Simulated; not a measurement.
# I4Ag, a composed functional: a self-consistent calculation at fixed positions

Program: an electronic-structure code (development build), plane waves with its own PAW datasets. The cell is a known structure type with other elements put in, then strained and with its atoms displaced. It was generated, and needn't be a real material.

## Input

Lengths are in Å, energies in eV and positions fractional. Keys for the starting density, mixing and convergence are left out.

```yaml
crystal:
  lattice:
    - [5.480513, 0.010554, -0.029781]
    - [0.010554, 5.555245, -0.017254]
    - [-0.029781, -0.017254, 5.548663]
  atoms:
    - { symbol: I, position: [0.519381, 0.493786, 0.5641] }
    - { symbol: Ag, position: [0.986942, 0.042678, 0.01152] }
    - { symbol: I, position: [0.501086, 0.491781, 0.994779] }
    - { symbol: I, position: [0.94104, 0.518744, 0.474622] }
    - { symbol: I, position: [0.498344, 0.990168, 0.517767] }
kpoints:
  mp_grid: { grid: [4, 3, 3], shift: [0.0, 0.5, 0.5] }
magnetization:
  spin_polarized: false
scf:
  occupations: { method: fermi_dirac }
  lower_state_search: "off"
hamiltonian:
  pseudopotentials: { kind: paw }
  xc: { exchange: { rpbe: 0.31, slater: 0.69 }, correlation: lyp }
basis:
  ecutwfc: 420
```

## Result

- Free energy: -36899.8988 eV per cell, -7379.9798 eV per atom (its zero depends on the PAW datasets)
- Energy extrapolated to zero smearing: -36899.8577 eV per cell
- Valence electrons: 87
- k-points at the start of the run: 19
- Spin: not polarised

Electrons near each atom are the smooth valence density's integral over a sphere (radii in Å: I 1.40, Ag 1.40). The spheres may overlap, only waves up to 11 Å⁻¹ are summed, and the values aren't ionic charges.

| Atom | Electrons |
|---|---|
| I 1 | 15.52 |
| Ag 2 | 17.80 |
| I 3 | 15.25 |
| I 4 | 15.29 |
| I 5 | 15.13 |

Long-wave Fourier components of the smooth valence density, as its integral over the cell times exp(-iG·r), in electrons:

| h k l | d, Å | Re | Im |
|---|---|---|---|
| 0 1 0 | 5.555 | -12.0 | -3.15 |
| 0 0 1 | 5.548 | -10.3 | 4.12 |
| 1 0 0 | 5.480 | -12.4 | 8.16 |
| 0 1 -1 | 3.938 | 12.9 | -3.39 |
| 1 0 -1 | 3.920 | 14.1 | 5.01 |
| 0 1 1 | 3.914 | 13.0 | -9.13 |
| 1 1 0 | 3.909 | 14.6 | -7.13 |
| 1 -1 0 | 3.894 | 14.9 | -2.65 |
| 1 0 1 | 3.878 | 14.5 | -13.5 |
| 1 1 -1 | 3.214 | 34.9 | -1.73 |
| 1 -1 -1 | 3.192 | 33.0 | 6.01 |
| 1 -1 1 | 3.182 | 33.2 | 13.6 |
| 1 1 1 | 3.177 | 34.2 | 6.17 |
| 0 2 0 | 2.778 | 47.5 | -5.42 |

This state isn't known to be the ground state.
